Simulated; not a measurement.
# NH3, LC-ωPBE: a self-consistent calculation at fixed positions

Program: an electronic-structure code (development build), plane waves with its own PAW datasets. The system is an isolated atom, molecule or cluster in a periodic box.

## Input

Lengths are in Å, energies in eV and positions fractional. Keys for the starting density, mixing and convergence are left out.

```yaml
crystal:
  lattice:
    - [12.764528, 0.0, 0.0]
    - [0.0, 12.92532, 0.0]
    - [0.0, 0.0, 13.214377]
  atoms:
    - { symbol: "N", position: [0.522956425, 0.479595728, 0.498722396] }
    - { symbol: H, position: [0.536827909, 0.542589797, 0.447404603] }
    - { symbol: H, position: [0.497280802, 0.519857564, 0.552595397] }
    - { symbol: H, position: [0.463172091, 0.457410203, 0.456191981] }
kpoints:
  mp_grid: { grid: [1, 1, 1], shift: [0, 0, 0] }
magnetization:
  spin_polarized: false
scf:
  occupations: { method: fermi_dirac }
hamiltonian:
  pseudopotentials: { kind: paw }
  xc: lc_wpbe
basis:
  ecutwfc: 420
```

## Result

- Free energy: -433.3105 eV per cell, -108.3276 eV per atom (its zero depends on the PAW datasets)
- Valence electrons: 8
- k-points at the start of the run: 1
- Spin: not polarised

Electrons near each atom are the smooth valence density's integral over a sphere (radii in Å: N 1.02, H 0.66). The spheres may overlap, only waves up to 11 Å⁻¹ are summed, and the values aren't ionic charges.

| Atom | Electrons |
|---|---|
| N 1 | 5.50 |
| H 2 | 0.88 |
| H 3 | 1.13 |
| H 4 | 1.02 |

Long-wave Fourier components of the smooth valence density, as its integral over the cell times exp(-iG·r), in electrons:

| h k l | d, Å | Re | Im |
|---|---|---|---|
| 0 0 1 | 13.214 | -7.71 | -0.26 |
| 0 1 0 | 12.925 | -7.69 | -0.63 |
| 1 0 0 | 12.764 | -7.69 | 0.81 |
| 0 1 1 | 9.240 | 7.40 | 0.86 |
| 0 1 -1 | 9.240 | 7.43 | 0.38 |
| 1 0 1 | 9.181 | 7.43 | -0.55 |
| 1 0 -1 | 9.181 | 7.39 | -1.03 |
| 1 1 0 | 9.082 | 7.43 | -0.18 |
| 1 -1 0 | 9.082 | 7.35 | -1.38 |
| 1 1 1 | 7.485 | -7.17 | -0.03 |
| 1 1 -1 | 7.485 | -7.16 | 0.36 |
| 1 -1 1 | 7.485 | -7.12 | 1.10 |
| 1 -1 -1 | 7.485 | -7.05 | 1.60 |
| 0 0 2 | 6.607 | 6.91 | 0.47 |

This state isn't known to be the ground state.
